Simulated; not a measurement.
# P8Cs8Mn8, a composed functional: a self-consistent calculation at fixed positions

Program: an electronic-structure code (development build), plane waves with its own PAW datasets. The cell is disordered. It was generated, and needn't be a real material.

## Input

Lengths are in Å, energies in eV and positions fractional. Keys for the starting density, mixing and convergence are left out.

```yaml
crystal:
  lattice:
    - [9.748134, -1.622087, -1.408519]
    - [-0.794546, 8.495414, 0.026436]
    - [0.659043, 0.43679, 8.84281]
  atoms:
    - { symbol: P, position: [0.91309, 0.708373, 0.387993] }
    - { symbol: P, position: [0.65414, 0.740581, 0.807598] }
    - { symbol: P, position: [0.269007, 0.269825, 0.560467] }
    - { symbol: P, position: [0.066466, 0.853408, 0.218905] }
    - { symbol: P, position: [0.52354, 0.469865, 0.277698] }
    - { symbol: P, position: [0.680562, 0.706673, 0.357566] }
    - { symbol: P, position: [0.610258, 0.941608, 0.391149] }
    - { symbol: P, position: [0.076659, 0.310307, 0.671911] }
    - { symbol: Cs, position: [0.800867, 0.469761, 0.965977] }
    - { symbol: Cs, position: [0.349936, 0.11046, 0.281396] }
    - { symbol: Cs, position: [0.124638, 0.831817, 0.879946] }
    - { symbol: Cs, position: [0.474553, 0.771138, 0.089843] }
    - { symbol: Cs, position: [0.482562, 0.990937, 0.690915] }
    - { symbol: Cs, position: [0.735633, 0.386023, 0.528526] }
    - { symbol: Cs, position: [0.971453, 0.135978, 0.361261] }
    - { symbol: Cs, position: [0.390766, 0.351342, 0.891126] }
    - { symbol: Mn, position: [0.519188, 0.621739, 0.568746] }
    - { symbol: Mn, position: [0.145721, 0.850252, 0.507493] }
    - { symbol: Mn, position: [0.898884, 0.145273, 0.84315] }
    - { symbol: Mn, position: [0.66917, 0.14055, 0.173819] }
    - { symbol: Mn, position: [0.045863, 0.549584, 0.25013] }
    - { symbol: Mn, position: [0.291925, 0.497395, 0.364376] }
    - { symbol: Mn, position: [0.821197, 0.834906, 0.101037] }
    - { symbol: Mn, position: [0.254501, 0.587345, 0.645904] }
kpoints:
  mp_grid: { grid: [2, 2, 2], shift: [0.0, 0.0, 0.0] }
magnetization:
  spin_polarized: false
scf:
  occupations: { method: fermi_dirac, width: 0.1249 }
  lower_state_search: "off"
hamiltonian:
  pseudopotentials: { kind: paw }
  xc: { exchange: { b88: 0.74, rpbe: 0.26 }, correlation: vwn5 }
basis:
  ecutwfc: 420
```

## Result

- Free energy: -83662.2869 eV per cell, -3485.9286 eV per atom (its zero depends on the PAW datasets)
- Energy extrapolated to zero smearing: -83660.7733 eV per cell
- Valence electrons: 232
- k-points at the start of the run: 8
- Spin: not polarised

Electrons near each atom are the smooth valence density's integral over a sphere (radii in Å: P 1.39, Cs 1.40, Mn 1.40). The spheres may overlap, only waves up to 11 Å⁻¹ are summed, and the values aren't ionic charges.

| Atom | Electrons |
|---|---|
| P 1 | 4.63 |
| P 2 | 4.27 |
| P 3 | 4.44 |
| P 4 | 4.59 |
| P 5 | 4.49 |
| P 6 | 4.72 |
| P 7 | 4.47 |
| P 8 | 4.44 |
| Cs 9 | 6.74 |
| Cs 10 | 6.79 |
| Cs 11 | 6.73 |
| Cs 12 | 6.79 |
| Cs 13 | 6.76 |
| Cs 14 | 6.77 |
| Cs 15 | 6.77 |
| Cs 16 | 6.75 |
| Mn 17 | 14.15 |
| Mn 18 | 14.10 |
| Mn 19 | 13.92 |
| Mn 20 | 14.06 |
| Mn 21 | 14.12 |
| Mn 22 | 14.17 |
| Mn 23 | 14.02 |
| Mn 24 | 14.10 |

Long-wave Fourier components of the smooth valence density, as the integral over the cell of the density times exp(-iG·r), in electrons:

| h k l | d, Å | Re | Im |
|---|---|---|---|
| 1 0 0 | 9.635 | 2.69 | -4.85 |
| 0 0 1 | 8.849 | -25.1 | -21.8 |
| 0 1 0 | 8.252 | -13.6 | 23.1 |
| 1 -1 0 | 7.226 | -0.42 | 24.2 |
| 1 0 -1 | 6.746 | -2.01 | 44.6 |
| 1 0 1 | 6.311 | 21.7 | 32.7 |
| 0 1 1 | 6.117 | 29.9 | -12.1 |
| 0 1 -1 | 5.956 | 18.5 | -10.4 |
| 1 -1 -1 | 5.811 | 10.9 | -10.8 |
| 1 1 0 | 5.611 | 22.2 | 25.6 |
| 1 -1 1 | 5.405 | -13.4 | 0.39 |
| 2 0 0 | 4.818 | -6.34 | -3.31 |
| 1 1 -1 | 4.784 | -43.7 | -15.3 |
| 2 -1 0 | 4.706 | -13.3 | -9.53 |

This state isn't known to be the ground state. Spin polarisation was switched off, and a magnetic state may lie much lower.
